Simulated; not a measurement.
# V4Co4Si4, PBE: a self-consistent calculation at fixed positions

Program: an electronic-structure code (development build), plane waves with its own PAW datasets. The cell is strained, with displaced atoms. It was generated, and needn't be a real material.

## Input

Lengths are in Å, energies in eV and positions fractional. Keys for the starting density, mixing and convergence are left out.

```yaml
crystal:
  lattice:
    - [5.914423, 0.02654, 0.025651]
    - [0.016032, 3.632567, 0.031406]
    - [0.029539, 0.059871, 6.948131]
  atoms:
    - { symbol: V, position: [0.037258, 0.275454, 0.79258] }
    - { symbol: V, position: [0.442558, 0.819478, 0.290556] }
    - { symbol: V, position: [0.531951, 0.303701, 0.66815] }
    - { symbol: V, position: [0.946217, 0.839099, 0.185204] }
    - { symbol: Co, position: [0.149956, 0.261367, 0.450965] }
    - { symbol: Co, position: [0.318694, 0.79087, 0.936606] }
    - { symbol: Co, position: [0.671253, 0.265347, 0.063993] }
    - { symbol: Co, position: [0.827455, 0.790202, 0.568374] }
    - { symbol: Si, position: [0.218235, 0.30482, 0.113207] }
    - { symbol: Si, position: [0.186401, 0.733403, 0.650799] }
    - { symbol: Si, position: [0.743251, 0.295851, 0.38742] }
    - { symbol: Si, position: [0.737258, 0.787642, 0.886401] }
kpoints:
  mp_grid: { grid: [3, 5, 3], shift: [0.0, 0.0, 0.5] }
magnetization:
  spin_polarized: false
scf:
  occupations: { method: fermi_dirac }
  lower_state_search: "off"
hamiltonian:
  pseudopotentials: { kind: paw }
  xc: pbe
basis:
  ecutwfc: 420
```

## Result

- Free energy: -34701.8331 eV per cell, -2891.8194 eV per atom (its zero depends on the PAW datasets)
- Energy extrapolated to zero smearing: -34701.6252 eV per cell
- Valence electrons: 136
- k-points at the start of the run: 23
- Spin: not polarised

Electrons near each atom are the smooth valence density's integral over a sphere (radii in Å: V 1.40, Co 1.39, Si 1.40). The spheres may overlap, only waves up to 11 Å⁻¹ are summed, and the values aren't ionic charges.

| Atom | Electrons |
|---|---|
| V 1 | 12.72 |
| V 2 | 12.18 |
| V 3 | 12.24 |
| V 4 | 12.44 |
| Co 5 | 17.17 |
| Co 6 | 17.28 |
| Co 7 | 17.23 |
| Co 8 | 17.41 |
| Si 9 | 4.01 |
| Si 10 | 4.48 |
| Si 11 | 4.10 |
| Si 12 | 4.07 |

Long-wave Fourier components of the smooth valence density, as the integral over the cell of the density times exp(-iG·r), in electrons:

| h k l | d, Å | Re | Im |
|---|---|---|---|
| 0 0 1 | 6.947 | -0.77 | 1.71 |
| 1 0 0 | 5.914 | 3.94 | 0.38 |
| 1 0 1 | 4.522 | -11.1 | 1.54 |
| 1 0 -1 | 4.485 | -14.4 | -3.04 |
| 0 1 0 | 3.632 | 8.19 | -2.38 |
| 0 0 2 | 3.474 | 11.9 | -7.89 |
| 0 1 1 | 3.242 | 9.33 | -4.22 |
| 0 1 -1 | 3.196 | -5.09 | 11.3 |
| 1 1 0 | 3.107 | 3.58 | -1.33 |
| 1 -1 0 | 3.083 | 1.26 | 1.36 |
| 1 0 2 | 3.006 | 32.8 | 1.86 |
| 1 0 -2 | 2.984 | -31.7 | -0.49 |
| 2 0 0 | 2.957 | -2.39 | -0.42 |
| 1 1 1 | 2.857 | 32.4 | -6.05 |

This state isn't known to be the ground state. Spin polarisation was switched off, and a magnetic state may lie much lower.
